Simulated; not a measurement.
# Li2N2Ag6, a composed functional: a self-consistent calculation at fixed positions

Program: an electronic-structure code (development build), plane waves with its own PAW datasets. The cell is a known structure type with other elements put in, at an estimated volume. It was generated, and needn't be a real material.

## Input

Lengths are in Å, energies in eV and positions fractional. Keys for the starting density, mixing and convergence are left out.

```yaml
crystal:
  lattice:
    - [2.302514, -5.165473, 0.0]
    - [0.0, 3.095908, -4.732767]
    - [6.945378, 0.0, 0.0]
  atoms:
    - { symbol: Li, position: [0.0, 0.0, 0.0] }
    - { symbol: Li, position: [0.0, 0.5, 0.5] }
    - { symbol: "N", position: [0.5, 0.75, 0.75] }
    - { symbol: "N", position: [0.5, 0.25, 0.25] }
    - { symbol: Ag, position: [0.986, 0.75, 0.75] }
    - { symbol: Ag, position: [0.5, 0.236, 0.75] }
    - { symbol: Ag, position: [0.014, 0.264, 0.75] }
    - { symbol: Ag, position: [0.014, 0.25, 0.25] }
    - { symbol: Ag, position: [0.5, 0.764, 0.25] }
    - { symbol: Ag, position: [0.986, 0.736, 0.25] }
kpoints:
  mp_grid: { grid: [4, 4, 3], shift: [0.0, 0.0, 0.0] }
magnetization:
  spin_polarized: false
scf:
  occupations: { method: fermi_dirac }
  lower_state_search: "off"
hamiltonian:
  pseudopotentials: { kind: paw }
  xc:
    exchange: { pbe: { weight: 1.0, kappa: 1.141, mu: 0.2749 } }
    correlation: { pbe: { weight: 1.0, beta: 0.0779 } }
basis:
  ecutwfc: 420
```

## Result

- Free energy: -46990.9828 eV per cell, -4699.0983 eV per atom (its zero depends on the PAW datasets)
- Energy extrapolated to zero smearing: -46990.9045 eV per cell
- Valence electrons: 130
- k-points at the start of the run: 17
- Spin: not polarised

Electrons near each atom are the smooth valence density's integral over a sphere (radii in Å: Li 1.40, N 1.02, Ag 1.40). The spheres may overlap, only waves up to 11 Å⁻¹ are summed, and the values aren't ionic charges.

| Atom | Electrons |
|---|---|
| Li 1 | 4.17 |
| Li 2 | 4.17 |
| N 3 | 4.22 |
| N 4 | 4.22 |
| Ag 5 | 18.03 |
| Ag 6 | 18.03 |
| Ag 7 | 18.03 |
| Ag 8 | 18.03 |
| Ag 9 | 18.03 |
| Ag 10 | 18.03 |

Long-wave Fourier components of the smooth valence density, as its integral over the cell times exp(-iG·r), in electrons:

| h k l | d, Å | Re | Im |
|---|---|---|---|
| 0 1 1 | 4.323 | 26.6 | 0.00 |
| 1 0 0 | 4.323 | 26.6 | 0.00 |
| 1 -1 1 | 4.323 | 26.6 | 0.00 |
| 0 1 -1 | 3.352 | -15.8 | 0.00 |
| 1 -1 -1 | 3.352 | -15.8 | 0.00 |
| 1 0 2 | 3.352 | -15.8 | 0.00 |
| 0 0 2 | 3.065 | -79.7 | 0.00 |
| 1 1 1 | 2.828 | -14.3 | 0.00 |
| 1 -2 0 | 2.828 | -14.3 | 0.00 |
| 2 -1 1 | 2.828 | -14.3 | 0.00 |
| 2 -1 0 | 2.568 | 7.77 | 0.00 |
| 1 1 0 | 2.568 | -7.77 | 0.00 |
| 1 -2 1 | 2.568 | 7.77 | 0.00 |
| 1 -2 -1 | 2.568 | -7.77 | 0.00 |

This state isn't known to be the ground state.
